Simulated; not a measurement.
# Au2Rb2Se2, PBEsol: a self-consistent calculation at fixed positions

Program: an electronic-structure code (development build), plane waves with its own PAW datasets. The cell matches entry 8103428 of the Crystallography Open Database, at 1.010 times its volume per atom.

## Input

Lengths are in Å, energies in eV and positions fractional. Keys for the starting density, mixing and convergence are left out.

```yaml
crystal:
  lattice:
    - [3.401734, 4.179187, 0.0]
    - [3.401734, -4.179187, 0.0]
    - [0.0, 0.0, -6.765347]
  atoms:
    - { symbol: Au, position: [0.0, 0.0, 0.0] }
    - { symbol: Au, position: [0.0, 0.0, 0.5] }
    - { symbol: Rb, position: [0.369, 0.631, 0.75] }
    - { symbol: Rb, position: [0.631, 0.369, 0.25] }
    - { symbol: Se, position: [0.7933, 0.2067, 0.75] }
    - { symbol: Se, position: [0.2067, 0.7933, 0.25] }
kpoints:
  mp_grid: { grid: [4, 4, 3], shift: [0.5, 0.5, 0.5] }
magnetization:
  spin_polarized: false
scf:
  occupations: { method: fermi_dirac }
  lower_state_search: "off"
hamiltonian:
  pseudopotentials: { kind: paw }
  xc: pbesol
basis:
  ecutwfc: 420
```

## Result

- Free energy: -43300.6504 eV per cell, -7216.7751 eV per atom (its zero depends on the PAW datasets)
- Energy extrapolated to zero smearing: -43300.6504 eV per cell
- Valence electrons: 88
- k-points at the start of the run: 12
- Spin: not polarised

Electrons near each atom are the smooth valence density's integral over a sphere (radii in Å: Au 1.40, Rb 1.40, Se 1.40). The spheres may overlap, only waves up to 11 Å⁻¹ are summed, and the values aren't ionic charges.

| Atom | Electrons |
|---|---|
| Au 1 | 17.90 |
| Au 2 | 17.90 |
| Rb 3 | 7.45 |
| Rb 4 | 7.45 |
| Se 5 | 15.17 |
| Se 6 | 15.17 |

Long-wave Fourier components of the smooth valence density, as its integral over the cell times exp(-iG·r), in electrons:

| h k l | d, Å | Re | Im |
|---|---|---|---|
| 1 0 0 | 5.277 | 30.7 | 0.00 |
| 0 1 0 | 5.277 | 30.7 | 0.00 |
| 1 -1 0 | 4.179 | 6.11 | 0.00 |
| 0 1 1 | 4.161 | 16.5 | 0.00 |
| 0 1 -1 | 4.161 | -16.5 | 0.00 |
| 1 0 1 | 4.161 | -16.5 | 0.00 |
| 1 0 -1 | 4.161 | 16.5 | 0.00 |
| 1 -1 1 | 3.555 | -22.4 | 0.00 |
| 1 -1 -1 | 3.555 | 22.4 | 0.00 |
| 1 1 0 | 3.402 | 58.5 | 0.00 |
| 0 0 2 | 3.383 | -7.37 | 0.00 |
| 0 1 2 | 2.848 | 22.1 | 0.00 |
| 0 1 -2 | 2.848 | 22.1 | 0.00 |
| 1 0 2 | 2.848 | 22.1 | 0.00 |

This state isn't known to be the ground state.
